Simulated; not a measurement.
# CdCo2FeN, r2SCAN: a self-consistent calculation at fixed positions

Program: an electronic-structure code (development build), plane waves with its own PAW datasets. The cell is a crystal's, with a point defect. It was generated, and needn't be a real material.

## Input

Lengths are in Å, energies in eV and positions fractional. Keys for the starting density, mixing and convergence are left out.

```yaml
crystal:
  lattice:
    - [3.788631, 0.055111, -0.034044]
    - [0.055111, 3.697844, 0.026086]
    - [-0.034044, 0.026086, 3.814943]
  atoms:
    - { symbol: Cd, position: [0.992686, 0.985283, 0.988525] }
    - { symbol: Co, position: [0.997887, 0.52123, 0.49898] }
    - { symbol: Co, position: [0.50492, 0.012658, 0.465831] }
    - { symbol: Fe, position: [0.481786, 0.508338, 0.990354] }
    - { symbol: "N", position: [0.51047, 0.505379, 0.498395] }
kpoints:
  mp_grid: { grid: [5, 5, 5], shift: [0.5, 0.5, 0.0] }
magnetization:
  spin_polarized: false
scf:
  occupations: { method: fermi_dirac, width: 0.0206 }
  lower_state_search: "off"
hamiltonian:
  pseudopotentials: { kind: paw }
  xc: r2scan
basis:
  ecutwfc: 500
```

## Result

- Free energy: -23400.2660 eV per cell, -4680.0532 eV per atom (its zero depends on the PAW datasets)
- Energy extrapolated to zero smearing: -23400.2613 eV per cell
- Valence electrons: 75
- k-points at the start of the run: 63
- Spin: not polarised

Electrons near each atom are the smooth valence density's integral over a sphere (radii in Å: Cd 1.40, Co 1.39, Fe 1.40, N 1.02). The spheres may overlap, only waves up to 11 Å⁻¹ are summed, and the values aren't ionic charges.

| Atom | Electrons |
|---|---|
| Cd 1 | 19.21 |
| Co 2 | 17.44 |
| Co 3 | 17.56 |
| Fe 4 | 16.43 |
| N 5 | 5.26 |

Long-wave Fourier components of the smooth valence density, as its integral over the cell times exp(-iG·r), in electrons:

| h k l | d, Å | Re | Im |
|---|---|---|---|
| 0 0 1 | 3.814 | -3.20 | -1.22 |
| 1 0 0 | 3.787 | -1.15 | 0.11 |
| 0 1 0 | 3.696 | -1.19 | 2.94 |
| 1 0 -1 | 2.712 | 4.34 | -4.15 |
| 1 1 0 | 2.685 | 2.31 | 4.83 |
| 0 1 1 | 2.674 | 4.47 | -1.25 |
| 1 0 1 | 2.663 | 4.47 | 1.34 |
| 0 1 -1 | 2.636 | 5.00 | 3.12 |
| 1 -1 0 | 2.607 | 2.10 | -1.21 |
| 1 1 -1 | 2.198 | 37.1 | -3.67 |
| 1 1 1 | 2.193 | 37.3 | 3.39 |
| 1 -1 -1 | 2.175 | 37.1 | -0.39 |
| 1 -1 1 | 2.130 | 36.0 | 6.51 |
| 0 0 2 | 1.907 | 36.0 | 6.18 |

This state isn't known to be the ground state.
